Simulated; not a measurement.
# O18K3Cl3As12, a composed functional: a self-consistent calculation at fixed positions

Program: an electronic-structure code (development build), plane waves with its own PAW datasets. The cell is a slab in vacuum. It was generated, and needn't be a real material.

## Input

Lengths are in Å, energies in eV and positions fractional. Keys for the starting density, mixing and convergence are left out.

```yaml
crystal:
  lattice:
    - [9.113615, 0.0, 0.0]
    - [-0.39738, -5.238302, 0.0]
    - [0.0, 0.0, 29.6816761]
  atoms:
    - { symbol: O, position: [0.329219, 0.698117, 0.37136372] }
    - { symbol: O, position: [0.336931, 0.235043, 0.52644412] }
    - { symbol: O, position: [0.332861, 0.681049, 0.68787778] }
    - { symbol: O, position: [0.337383, 0.241867, 0.36695083] }
    - { symbol: O, position: [0.353805, 0.66848, 0.53568528] }
    - { symbol: O, position: [0.341027, 0.218615, 0.6866375] }
    - { symbol: O, position: [0.312271, 0.472735, 0.29707606] }
    - { symbol: O, position: [0.316177, 0.895632, 0.44650548] }
    - { symbol: O, position: [0.358392, 0.443424, 0.60317731] }
    - { symbol: O, position: [0.709511, 0.389205, 0.28841526] }
    - { symbol: O, position: [0.687154, 0.907791, 0.44245541] }
    - { symbol: O, position: [0.720755, 0.41651, 0.61238634] }
    - { symbol: O, position: [0.674427, 0.151637, 0.36444471] }
    - { symbol: O, position: [0.705791, 0.692603, 0.53062122] }
    - { symbol: O, position: [0.721548, 0.192124, 0.68745876] }
    - { symbol: O, position: [0.687178, 0.638189, 0.37354863] }
    - { symbol: O, position: [0.705985, 0.231534, 0.53189581] }
    - { symbol: O, position: [0.720542, 0.732832, 0.68939838] }
    - { symbol: K, position: [0.510162, 0.903235, 0.28637197] }
    - { symbol: K, position: [0.533125, 0.463036, 0.45047745] }
    - { symbol: K, position: [0.52702, 0.939586, 0.60849978] }
    - { symbol: Cl, position: [0.007658, 0.910536, 0.29325228] }
    - { symbol: Cl, position: [0.018537, 0.463485, 0.45547142] }
    - { symbol: Cl, position: [0.020193, 0.918755, 0.6051308] }
    - { symbol: As, position: [0.216567, 0.396587, 0.34442574] }
    - { symbol: As, position: [0.225321, 0.949564, 0.50302405] }
    - { symbol: As, position: [0.233032, 0.427149, 0.66845158] }
    - { symbol: As, position: [0.219978, 0.925126, 0.40253427] }
    - { symbol: As, position: [0.218903, 0.476481, 0.55732632] }
    - { symbol: As, position: [0.238349, 0.983355, 0.71362803] }
    - { symbol: As, position: [0.808677, 0.441063, 0.34745162] }
    - { symbol: As, position: [0.814752, 0.938111, 0.50989853] }
    - { symbol: As, position: [0.824957, 0.440153, 0.65242209] }
    - { symbol: As, position: [0.819523, 0.923649, 0.39372382] }
    - { symbol: As, position: [0.825547, 0.440626, 0.5602281] }
    - { symbol: As, position: [0.816337, 0.966068, 0.71027073] }
kpoints:
  mp_grid: { grid: [2, 4, 1], shift: [0.5, 0.5, 0.0] }
magnetization:
  spin_polarized: false
scf:
  occupations: { method: fermi_dirac, width: 0.0653 }
  lower_state_search: "off"
hamiltonian:
  pseudopotentials: { kind: paw }
  xc: { exchange: { b88: 0.74, rpw86: 0.26 }, correlation: vwn5 }
efield:
  axis: 3
  dipole_correction: true
  amplitude: -0.114
basis:
  ecutwfc: 420
```

## Result

- Free energy: -77315.9285 eV per cell, -2147.6647 eV per atom (its zero depends on the PAW datasets)
- Energy extrapolated to zero smearing: -77315.8065 eV per cell
- Valence electrons: 336
- k-points at the start of the run: 4
- Spin: not polarised

Electrons near each atom are the smooth valence density's integral over a sphere (radii in Å: O 0.95, K 1.40, Cl 1.28, As 1.40). The spheres may overlap, only waves up to 11 Å⁻¹ are summed, and the values aren't ionic charges.

| Atom | Electrons |
|---|---|
| O 1 | 5.66 |
| O 2 | 5.66 |
| O 3 | 5.81 |
| O 4 | 5.89 |
| O 5 | 5.77 |
| O 6 | 6.03 |
| O 7 | 5.64 |
| O 8 | 5.94 |
| O 9 | 5.61 |
| O 10 | 5.39 |
| O 11 | 5.57 |
| O 12 | 6.11 |
| O 13 | 5.57 |
| O 14 | 5.80 |
| O 15 | 5.88 |
| O 16 | 5.74 |
| O 17 | 5.78 |
| O 18 | 5.88 |
| K 19 | 7.78 |
| K 20 | 7.82 |
| K 21 | 7.79 |
| Cl 22 | 6.05 |
| Cl 23 | 6.18 |
| Cl 24 | 6.19 |
| As 25 | 15.92 |
| As 26 | 14.17 |
| As 27 | 15.68 |
| As 28 | 15.23 |
| As 29 | 15.08 |
| As 30 | 14.59 |
| As 31 | 14.61 |
| As 32 | 14.51 |
| As 33 | 15.55 |
| As 34 | 14.20 |
| As 35 | 14.96 |
| As 36 | 15.79 |

Long-wave Fourier components of the smooth valence density, as its integral over the cell times exp(-iG·r), in electrons:

| h k l | d, Å | Re | Im |
|---|---|---|---|
| 0 0 1 | 29.682 | -225 | 14.7 |
| 0 0 2 | 14.841 | 17.4 | -5.49 |
| 0 0 3 | 9.894 | 78.6 | -12.1 |
| 1 0 0 | 9.088 | 1.50 | -0.07 |
| 1 0 1 | 8.689 | -1.26 | 5.94 |
| 1 0 -1 | 8.689 | -2.23 | -7.33 |
| 1 0 2 | 7.750 | 5.18 | -2.27 |
| 1 0 -2 | 7.750 | -2.08 | 3.92 |
| 0 0 4 | 7.420 | -23.5 | 3.28 |
| 1 0 3 | 6.693 | -7.60 | -0.82 |
| 1 0 -3 | 6.693 | 7.60 | 5.85 |
| 0 0 5 | 5.936 | -47.9 | 35.3 |
| 1 0 4 | 5.748 | 3.76 | -7.23 |
| 1 0 -4 | 5.748 | -6.13 | -7.59 |

This state isn't known to be the ground state.
